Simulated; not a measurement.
# Se4Si2, PBE0: a self-consistent calculation at fixed positions

Program: an electronic-structure code (development build), plane waves with its own PAW datasets. The cell is a known structure type with other elements put in, at an estimated volume. It was generated, and needn't be a real material.

## Input

Lengths are in Å, energies in eV and positions fractional. Keys for the starting density, mixing and convergence are left out.

```yaml
crystal:
  lattice:
    - [0.0, 5.723573, 0.0]
    - [5.723573, 0.0, 0.0]
    - [2.861787, 2.861787, -4.603147]
  atoms:
    - { symbol: Se, position: [0.375, 0.3522, 0.75] }
    - { symbol: Se, position: [0.6478, 0.125, 0.25] }
    - { symbol: Se, position: [0.875, 0.8978, 0.75] }
    - { symbol: Se, position: [0.1022, 0.625, 0.25] }
    - { symbol: Si, position: [0.0, 0.0, 0.0] }
    - { symbol: Si, position: [0.75, 0.25, 0.5] }
kpoints:
  mp_grid: { grid: [2, 2, 3], shift: [0, 0, 0] }
magnetization:
  spin_polarized: false
scf:
  occupations: { method: fermi_dirac, width: 0.0137 }
hamiltonian:
  pseudopotentials: { kind: paw }
  xc: pbe0
basis:
  ecutwfc: 420
```

## Result

The hybrid ran on the mesh above. Its free energy and density were then corrected to a 4×4×4 mesh, by adding the change that a PBE run showed between the two meshes.

- Free energy: -23157.5690 eV per cell, -3859.5948 eV per atom (its zero depends on the PAW datasets)
- Valence electrons: 72
- k-points at the start of the run: 6
- Spin: not polarised

Electrons near each atom are the smooth valence density's integral over a sphere (radii in Å: Se 1.40, Si 1.40). The spheres may overlap, only waves up to 11 Å⁻¹ are summed, and the values aren't ionic charges.

| Atom | Electrons |
|---|---|
| Se 1 | 15.21 |
| Se 2 | 15.21 |
| Se 3 | 15.21 |
| Se 4 | 15.21 |
| Si 5 | 3.80 |
| Si 6 | 3.80 |

Long-wave Fourier components of the smooth valence density, as its integral over the cell times exp(-iG·r), in electrons:

| h k l | d, Å | Re | Im |
|---|---|---|---|
| 0 1 1 | 4.861 | 5.01 | 5.01 |
| 1 0 1 | 4.861 | 5.01 | -5.01 |
| 0 1 0 | 4.861 | 5.01 | -5.01 |
| 1 0 0 | 4.861 | 5.01 | 5.01 |
| 1 1 0 | 3.039 | 2.08 | 43.5 |
| 1 1 2 | 3.039 | 2.08 | -43.5 |
| 1 -1 1 | 3.039 | 2.08 | 43.5 |
| 1 -1 -1 | 3.039 | 2.08 | -43.5 |
| 0 2 1 | 2.862 | -39.6 | 0.00 |
| 2 0 1 | 2.862 | -39.6 | 0.00 |
| 0 1 2 | 2.704 | -1.49 | 1.49 |
| 1 0 2 | 2.704 | -1.49 | -1.49 |
| 0 1 -1 | 2.704 | -1.49 | -1.49 |
| 1 0 -1 | 2.704 | -1.49 | 1.49 |

This state isn't known to be the ground state.
